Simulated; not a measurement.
# Mg2F2O6, PBEsol: a self-consistent calculation at fixed positions

Program: an electronic-structure code (development build), plane waves with its own PAW datasets. The cell is a known structure type with other elements put in, at an estimated volume. It was generated, and needn't be a real material.

## Input

Lengths are in Å, energies in eV and positions fractional. Keys for the starting density, mixing and convergence are left out.

```yaml
crystal:
  lattice:
    - [4.849616, 0.0, 0.0]
    - [-2.424808, 4.199891, 0.0]
    - [0.0, -2.799924, 5.237282]
  atoms:
    - { symbol: Mg, position: [0.0, 0.0, 0.0] }
    - { symbol: Mg, position: [0.5, 0.0, 0.5] }
    - { symbol: F, position: [0.25, 0.5, 0.75] }
    - { symbol: F, position: [0.75, 0.5, 0.25] }
    - { symbol: O, position: [0.5267, 0.5, 0.75] }
    - { symbol: O, position: [0.25, 0.7767, 0.75] }
    - { symbol: O, position: [0.9733, 0.2233, 0.75] }
    - { symbol: O, position: [0.4733, 0.5, 0.25] }
    - { symbol: O, position: [0.75, 0.2233, 0.25] }
    - { symbol: O, position: [0.0267, 0.7767, 0.25] }
kpoints:
  mp_grid: { grid: [5, 5, 4], shift: [0.0, 0.5, 0.5] }
magnetization:
  spin_polarized: false
scf:
  occupations: { method: fermi_dirac }
  lower_state_search: "off"
hamiltonian:
  pseudopotentials: { kind: paw }
  xc: pbesol
basis:
  ecutwfc: 420
```

## Result

- Free energy: -8760.1704 eV per cell, -876.0170 eV per atom (its zero depends on the PAW datasets)
- Energy extrapolated to zero smearing: -8760.0432 eV per cell
- Valence electrons: 70
- k-points at the start of the run: 30
- Spin: not polarised

Electrons near each atom are the smooth valence density's integral over a sphere (radii in Å: Mg 1.40, F 0.96, O 0.95). The spheres may overlap, only waves up to 11 Å⁻¹ are summed, and the values aren't ionic charges.

| Atom | Electrons |
|---|---|
| Mg 1 | 9.12 |
| Mg 2 | 9.12 |
| F 3 | 7.39 |
| F 4 | 7.39 |
| O 5 | 5.83 |
| O 6 | 5.83 |
| O 7 | 5.83 |
| O 8 | 5.83 |
| O 9 | 5.83 |
| O 10 | 5.83 |

Long-wave Fourier components of the smooth valence density, as its integral over the cell times exp(-iG·r), in electrons:

| h k l | d, Å | Re | Im |
|---|---|---|---|
| 0 1 0 | 3.704 | -2.12 | 0.00 |
| 1 0 -1 | 3.704 | -2.12 | 0.00 |
| 1 -1 1 | 3.704 | -2.12 | 0.00 |
| 0 1 -2 | 2.869 | 29.0 | 0.00 |
| 1 0 1 | 2.869 | 29.0 | 0.00 |
| 1 -1 -1 | 2.869 | 29.0 | 0.00 |
| 0 0 2 | 2.619 | -19.2 | 0.00 |
| 1 1 -1 | 2.425 | 11.8 | 0.00 |
| 1 -2 1 | 2.425 | 11.8 | 0.00 |
| 2 -1 0 | 2.425 | 11.8 | 0.00 |
| 1 1 -2 | 2.200 | -15.6 | 0.00 |
| 1 -2 2 | 2.200 | 15.6 | 0.00 |
| 1 1 0 | 2.200 | 15.6 | 0.00 |
| 1 -2 0 | 2.200 | -15.6 | 0.00 |

This state isn't known to be the ground state.
